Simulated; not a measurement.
# Te8Zr2Lu2, r2SCAN: a self-consistent calculation at fixed positions

Program: an electronic-structure code (development build), plane waves with its own PAW datasets. The cell is a known structure type with other elements put in, at an estimated volume. It was generated, and needn't be a real material.

## Input

Lengths are in Å, energies in eV and positions fractional. Keys for the starting density, mixing and convergence are left out.

```yaml
crystal:
  lattice:
    - [7.076355, 0.0, 0.0]
    - [0.0, 7.324838, 0.0]
    - [-0.724043, 0.0, 6.797528]
  atoms:
    - { symbol: Te, position: [0.0995, 0.0844, 0.2505] }
    - { symbol: Te, position: [0.4005, 0.0844, 0.7495] }
    - { symbol: Te, position: [0.9005, 0.9156, 0.7495] }
    - { symbol: Te, position: [0.5995, 0.9156, 0.2505] }
    - { symbol: Te, position: [0.5018, 0.433, 0.2704] }
    - { symbol: Te, position: [0.9982, 0.433, 0.7296] }
    - { symbol: Te, position: [0.4982, 0.567, 0.7296] }
    - { symbol: Te, position: [0.0018, 0.567, 0.2704] }
    - { symbol: Zr, position: [0.25, 0.3038, 0.0] }
    - { symbol: Zr, position: [0.75, 0.6962, 0.0] }
    - { symbol: Lu, position: [0.25, 0.7681, 0.5] }
    - { symbol: Lu, position: [0.75, 0.2319, 0.5] }
kpoints:
  mp_grid: { grid: [3, 3, 3], shift: [0.5, 0.5, 0.0] }
magnetization:
  spin_polarized: false
scf:
  occupations: { method: fermi_dirac }
  lower_state_search: "off"
hamiltonian:
  pseudopotentials: { kind: paw }
  xc: r2scan
basis:
  ecutwfc: 500
```

## Result

- Free energy: -93842.7956 eV per cell, -7820.2330 eV per atom (its zero depends on the PAW datasets)
- Energy extrapolated to zero smearing: -93842.6953 eV per cell
- Valence electrons: 202
- k-points at the start of the run: 10
- Spin: not polarised

Electrons near each atom are the smooth valence density's integral over a sphere (radii in Å: Te 1.40, Zr 1.40, Lu 1.40). The spheres may overlap, only waves up to 11 Å⁻¹ are summed, and the values aren't ionic charges.

| Atom | Electrons |
|---|---|
| Te 1 | 14.23 |
| Te 2 | 14.23 |
| Te 3 | 14.23 |
| Te 4 | 14.23 |
| Te 5 | 14.39 |
| Te 6 | 14.39 |
| Te 7 | 14.39 |
| Te 8 | 14.39 |
| Zr 9 | 10.22 |
| Zr 10 | 10.22 |
| Lu 11 | 22.94 |
| Lu 12 | 22.94 |

Long-wave Fourier components of the smooth valence density, as its integral over the cell times exp(-iG·r), in electrons:

| h k l | d, Å | Re | Im |
|---|---|---|---|
| 0 1 0 | 7.325 | -4.42 | 0.00 |
| 0 0 1 | 6.798 | -32.6 | 0.00 |
| 1 1 0 | 5.074 | 10.2 | 0.00 |
| 1 -1 0 | 5.074 | -10.2 | 0.00 |
| 0 1 1 | 4.983 | -4.78 | 0.00 |
| 0 1 -1 | 4.983 | -4.78 | 0.00 |
| 1 1 -1 | 4.224 | -54.9 | 0.00 |
| 1 -1 -1 | 4.224 | 54.9 | 0.00 |
| 1 1 1 | 3.925 | -53.1 | 0.00 |
| 1 -1 1 | 3.925 | 53.1 | 0.00 |
| 0 2 0 | 3.662 | 2.33 | 0.00 |
| 2 0 0 | 3.518 | 5.10 | 0.00 |
| 0 0 2 | 3.399 | -32.2 | 0.00 |
| 2 0 -1 | 3.269 | 57.3 | 0.00 |

This state isn't known to be the ground state.
